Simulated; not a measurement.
# TlYb, PBE: a self-consistent calculation at fixed positions

Program: an electronic-structure code (development build), plane waves with its own PAW datasets. The cell is a known structure type with other elements put in, then strained and with its atoms displaced. It was generated, and needn't be a real material.

## Input

Lengths are in Å, energies in eV and positions fractional. Keys for the starting density, mixing and convergence are left out.

```yaml
crystal:
  lattice:
    - [3.604279, -0.01237, -0.029203]
    - [-0.01237, 3.557077, -0.011435]
    - [-0.029203, -0.011435, 3.588933]
  atoms:
    - { symbol: Tl, position: [0.482517, 0.497034, 0.502704] }
    - { symbol: Yb, position: [0.009251, 0.006237, 0.003958] }
kpoints:
  mp_grid: { grid: [5, 5, 5], shift: [0.5, 0.5, 0.0] }
magnetization:
  spin_polarized: false
scf:
  occupations: { method: fermi_dirac }
  lower_state_search: "off"
hamiltonian:
  pseudopotentials: { kind: paw }
  xc: pbe
basis:
  ecutwfc: 420
```

## Result

- Free energy: -25239.6193 eV per cell, -12619.8096 eV per atom (its zero depends on the PAW datasets)
- Energy extrapolated to zero smearing: -25239.5779 eV per cell
- Valence electrons: 37
- k-points at the start of the run: 63
- Spin: not polarised

Electrons near each atom are the smooth valence density's integral over a sphere (radii in Å: Tl 1.40, Yb 1.40). The spheres may overlap, only waves up to 11 Å⁻¹ are summed, and the values aren't ionic charges.

| Atom | Electrons |
|---|---|
| Tl 1 | 11.55 |
| Yb 2 | 22.17 |

Long-wave Fourier components of the smooth valence density, as its integral over the cell times exp(-iG·r), in electrons:

| h k l | d, Å | Re | Im |
|---|---|---|---|
| 1 0 0 | 3.604 | 9.86 | -1.97 |
| 0 0 1 | 3.588 | 9.82 | -0.31 |
| 0 1 0 | 3.557 | 9.81 | -0.86 |
| 1 0 -1 | 2.564 | 20.4 | 0.23 |
| 1 -1 0 | 2.541 | 20.3 | 0.23 |
| 0 1 -1 | 2.534 | 20.3 | -0.01 |
| 1 1 0 | 2.523 | 20.1 | -0.71 |
| 1 0 1 | 2.522 | 20.1 | -0.70 |
| 0 1 1 | 2.518 | 20.1 | -0.93 |
| 1 -1 -1 | 2.080 | 8.50 | -0.36 |
| 1 1 -1 | 2.079 | 8.49 | -1.49 |
| 1 -1 1 | 2.067 | 8.45 | -0.84 |
| 1 1 1 | 2.049 | 8.33 | -1.93 |
| 2 0 0 | 1.802 | 13.4 | -0.56 |

This state isn't known to be the ground state.
